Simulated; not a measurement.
# P3Co6, LDA: a self-consistent calculation at fixed positions

Program: an electronic-structure code (development build), plane waves with its own PAW datasets. The cell is a known structure type with other elements put in, at an estimated volume. It was generated, and needn't be a real material.

## Input

Lengths are in Å, energies in eV and positions fractional. Keys for the starting density, mixing and convergence are left out.

```yaml
crystal:
  lattice:
    - [2.94134423, 5.09455464, 0.0]
    - [-2.94134423, 5.09455464, 0.0]
    - [0.0, 0.0, 3.39567387]
  atoms:
    - { symbol: P, position: [0.3333, 0.3334, 0.0] }
    - { symbol: P, position: [0.6667, 0.6666, 0.0] }
    - { symbol: Co, position: [0.2575, 0.7425, 0.0] }
    - { symbol: Co, position: [0.7425, 0.0, 0.0] }
    - { symbol: Co, position: [0.0, 0.2575, 0.0] }
    - { symbol: Co, position: [0.5957, 0.4043, 0.5] }
    - { symbol: Co, position: [0.4043, 0.0, 0.5] }
    - { symbol: Co, position: [0.0, 0.5957, 0.5] }
    - { symbol: P, position: [0.0, 0.0, 0.5] }
kpoints:
  mp_grid: { grid: [4, 4, 5], shift: [0.0, 0.0, 0.5] }
magnetization:
  spin_polarized: false
scf:
  occupations: { method: fermi_dirac }
hamiltonian:
  pseudopotentials: { kind: paw }
  xc: lda
basis:
  ecutwfc: 420
```

## Result

- Free energy: -32559.3742 eV per cell, -3617.7082 eV per atom (its zero depends on the PAW datasets)
- Energy extrapolated to zero smearing: -32559.1422 eV per cell
- Valence electrons: 117
- k-points at the start of the run: 21
- Spin: not polarised

Electrons near each atom are the smooth valence density's integral over a sphere (radii in Å: P 1.39, Co 1.39). The spheres may overlap, only waves up to 11 Å⁻¹ are summed, and the values aren't ionic charges.

| Atom | Electrons |
|---|---|
| P 1 | 5.15 |
| P 2 | 5.15 |
| Co 3 | 17.43 |
| Co 4 | 17.43 |
| Co 5 | 17.43 |
| Co 6 | 16.90 |
| Co 7 | 16.90 |
| Co 8 | 16.90 |
| P 9 | 5.32 |

Long-wave Fourier components of the smooth valence density, as its integral over the cell times exp(-iG·r), in electrons:

| h k l | d, Å | Re | Im |
|---|---|---|---|
| 0 1 0 | 5.095 | 3.90 | 0.00 |
| 1 1 0 | 5.095 | 3.91 | 0.00 |
| 1 0 0 | 5.095 | 3.91 | 0.00 |
| 0 0 1 | 3.396 | 2.25 | 0.00 |
| 1 2 0 | 2.941 | -24.8 | 0.40 |
| 1 -1 0 | 2.941 | -24.8 | 0.40 |
| 2 1 0 | 2.941 | -24.8 | -0.40 |
| 0 1 1 | 2.825 | 15.9 | 0.00 |
| 0 1 -1 | 2.825 | 15.9 | 0.00 |
| 1 1 1 | 2.825 | 15.9 | 0.00 |
| 1 1 -1 | 2.825 | 15.9 | 0.00 |
| 1 0 1 | 2.825 | 15.9 | 0.00 |
| 1 0 -1 | 2.825 | 15.9 | 0.00 |
| 0 2 0 | 2.547 | 8.33 | 0.00 |

This state isn't known to be the ground state.
